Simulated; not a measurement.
# Ho8Pb3, PBE: a self-consistent calculation at fixed positions

Program: an electronic-structure code (development build), plane waves with its own PAW datasets. The cell is a known structure type with other elements put in, then strained and with its atoms displaced. It was generated, and needn't be a real material.

## Input

Lengths are in Å, energies in eV and positions fractional. Keys for the starting density, mixing and convergence are left out.

```yaml
crystal:
  lattice:
    - [-0.1677, 5.435587, -0.02345]
    - [4.98202, -2.863037, 0.033154]
    - [3.209354, -0.044153, -12.169596]
  atoms:
    - { symbol: Ho, position: [0.199076, 0.36621, 0.457425] }
    - { symbol: Ho, position: [0.795528, 0.625305, 0.548585] }
    - { symbol: Ho, position: [0.097764, 0.186318, 0.712287] }
    - { symbol: Ho, position: [0.894129, 0.817261, 0.268928] }
    - { symbol: Pb, position: [0.455789, 0.900074, 0.631913] }
    - { symbol: Pb, position: [0.579232, 0.107148, 0.380013] }
    - { symbol: Pb, position: [0.999118, 0.988939, 0.997219] }
    - { symbol: Ho, position: [0.280071, 0.535282, 0.179386] }
    - { symbol: Ho, position: [0.769811, 0.497002, 0.821651] }
    - { symbol: Ho, position: [0.35014, 0.730363, 0.920393] }
    - { symbol: Ho, position: [0.641996, 0.27487, 0.098828] }
kpoints:
  mp_grid: { grid: [4, 4, 2], shift: [0.0, 0.0, 0.5] }
magnetization:
  spin_polarized: false
scf:
  occupations: { method: fermi_dirac }
  lower_state_search: "off"
hamiltonian:
  pseudopotentials: { kind: paw }
  xc: pbe
basis:
  ecutwfc: 420
```

## Result

- Free energy: -126258.0061 eV per cell, -11478.0006 eV per atom (its zero depends on the PAW datasets)
- Energy extrapolated to zero smearing: -126255.4268 eV per cell
- Valence electrons: 210
- k-points at the start of the run: 16
- Spin: not polarised

Electrons near each atom are the smooth valence density's integral over a sphere (radii in Å: Ho 1.40, Pb 1.40). The spheres may overlap, only waves up to 11 Å⁻¹ are summed, and the values aren't ionic charges.

| Atom | Electrons |
|---|---|
| Ho 1 | 19.03 |
| Ho 2 | 19.01 |
| Ho 3 | 18.99 |
| Ho 4 | 18.97 |
| Pb 5 | 12.12 |
| Pb 6 | 12.11 |
| Pb 7 | 12.11 |
| Ho 8 | 19.05 |
| Ho 9 | 19.01 |
| Ho 10 | 19.00 |
| Ho 11 | 18.98 |

Long-wave Fourier components of the smooth valence density, as its integral over the cell times exp(-iG·r), in electrons:

| h k l | d, Å | Re | Im |
|---|---|---|---|
| 0 0 1 | 12.183 | 0.33 | -0.89 |
| 0 0 2 | 6.092 | 1.01 | -6.63 |
| 0 1 1 | 4.843 | 0.56 | 6.63 |
| 1 -1 0 | 4.838 | 9.68 | 1.26 |
| 0 1 0 | 4.735 | -20.8 | 3.10 |
| 1 -1 -1 | 4.695 | -23.4 | -1.34 |
| 1 0 0 | 4.591 | 6.80 | 2.70 |
| 1 0 1 | 4.491 | -7.90 | 3.78 |
| 1 -1 1 | 4.321 | -12.2 | -4.59 |
| 0 1 2 | 4.297 | -14.4 | -0.73 |
| 1 0 -1 | 4.125 | -8.62 | -6.91 |
| 0 1 -1 | 4.081 | -0.25 | 6.23 |
| 0 0 3 | 4.061 | -15.8 | 3.97 |
| 1 -1 -2 | 4.033 | -10.8 | 5.38 |

This state isn't known to be the ground state.
